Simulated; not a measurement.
# O2Am2I2, LDA +U with spin-orbit coupling: a self-consistent calculation at fixed positions

Program: an electronic-structure code (development build), plane waves with its own PAW datasets. The cell is a known structure type with other elements put in, at an estimated volume. It was generated, and needn't be a real material.

## Input

Lengths are in Å, energies in eV and positions fractional. Keys for the starting density, mixing and convergence are left out.

```yaml
crystal:
  lattice:
    - [4.155001, 0.0, 0.0]
    - [0.0, 4.155001, 0.0]
    - [0.0, 0.0, 9.429012]
  atoms:
    - { symbol: O, position: [0.0, 0.0, 0.0] }
    - { symbol: O, position: [0.5, 0.5, 0.0] }
    - { symbol: Am, position: [0.0, 0.5, 0.1311], spin: 6, spin_axis: [0.0, 0.0, 1.0] }
    - { symbol: Am, position: [0.5, 0.0, 0.8689], spin: -6, spin_axis: [0.0, 0.0, 1.0] }
    - { symbol: I, position: [0.0, 0.5, 0.6699] }
    - { symbol: I, position: [0.5, 0.0, 0.3301] }
kpoints:
  mp_grid: { grid: [4, 4, 2], shift: [0.5, 0.5, 0.0] }
magnetization:
  noncollinear: true
  spin_orbit: true
scf:
  occupations: { method: gaussian, width: 0.2296 }
hamiltonian:
  pseudopotentials: { kind: paw_fr }
  xc: lda
  hubbard:
    projectors: all-electron-ortho-atomic
    sites: [{ species: Am, l: f, u_eff: 3.8 }]
basis:
  ecutwfc: 420
```

## Result

- Free energy: -46458.3362 eV per cell, -7743.0560 eV per atom (its zero depends on the PAW datasets)
- Energy extrapolated to zero smearing: -46458.3362 eV per cell
- Valence electrons: 80
- k-points at the start of the run: 32 (the crystal's symmetry wasn't imposed)
- Spin: spinor wavefunctions
- Total spin moment of the cell: about (-6.4, 0.0, 0.0) μB

Electrons near each atom are the smooth valence density's integral over a sphere (radii in Å: O 0.95, Am 1.40, I 1.40). The spheres may overlap, only waves up to 11 Å⁻¹ are summed, and the values aren't ionic charges. The spin moments are the program's own, under a smooth weight round each atom that overlaps its neighbours', so an atom can show some of a neighbour's spin and they needn't add up to the total.

| Atom | Electrons | Spin moment (x, y, z), μB |
|---|---|---|
| O 1 | 5.64 | -0.08, 0.00, 0.00 |
| O 2 | 5.64 | -0.08, 0.00, 0.00 |
| Am 3 | 14.16 | -2.80, 0.00, 3.85 |
| Am 4 | 14.16 | -2.80, 0.00, -3.85 |
| I 5 | 15.10 | 0.01, 0.00, 0.01 |
| I 6 | 15.10 | 0.01, 0.00, -0.01 |

Eigenvalues of the Hubbard occupation matrices (spin and orbital together):

- Am 3 5f: 0.01 0.01 0.01 0.02 0.02 0.02 0.03 0.05 0.99 0.99 1.00 1.00 1.00 1.00
- Am 4 5f: 0.01 0.01 0.01 0.02 0.02 0.02 0.03 0.05 0.99 0.99 1.00 1.00 1.00 1.00

Long-wave Fourier components of the smooth valence density, as the integral over the cell of the density times exp(-iG·r), in electrons:

| h k l | d, Å | Re | Im |
|---|---|---|---|
| 0 0 1 | 9.429 | 17.4 | 0.00 |
| 0 0 2 | 4.715 | -5.36 | 0.00 |
| 0 1 1 | 3.802 | 0.00 | -5.59 |
| 0 1 -1 | 3.802 | 0.00 | 5.59 |
| 1 0 1 | 3.802 | 0.04 | 5.61 |
| 1 0 -1 | 3.802 | -0.04 | -5.61 |
| 0 0 3 | 3.143 | 16.1 | 0.00 |
| 0 1 2 | 3.117 | 0.00 | 35.5 |
| 0 1 -2 | 3.117 | 0.00 | -35.5 |
| 1 0 2 | 3.117 | 0.01 | -35.4 |
| 1 0 -2 | 3.117 | -0.01 | 35.4 |
| 1 1 0 | 2.938 | -27.6 | -0.02 |
| 1 -1 0 | 2.938 | -27.6 | -0.02 |
| 1 1 1 | 2.805 | 6.99 | 0.02 |

This state isn't known to be the ground state. An open f shell has many self-consistent states, and a run often ends in a higher one.
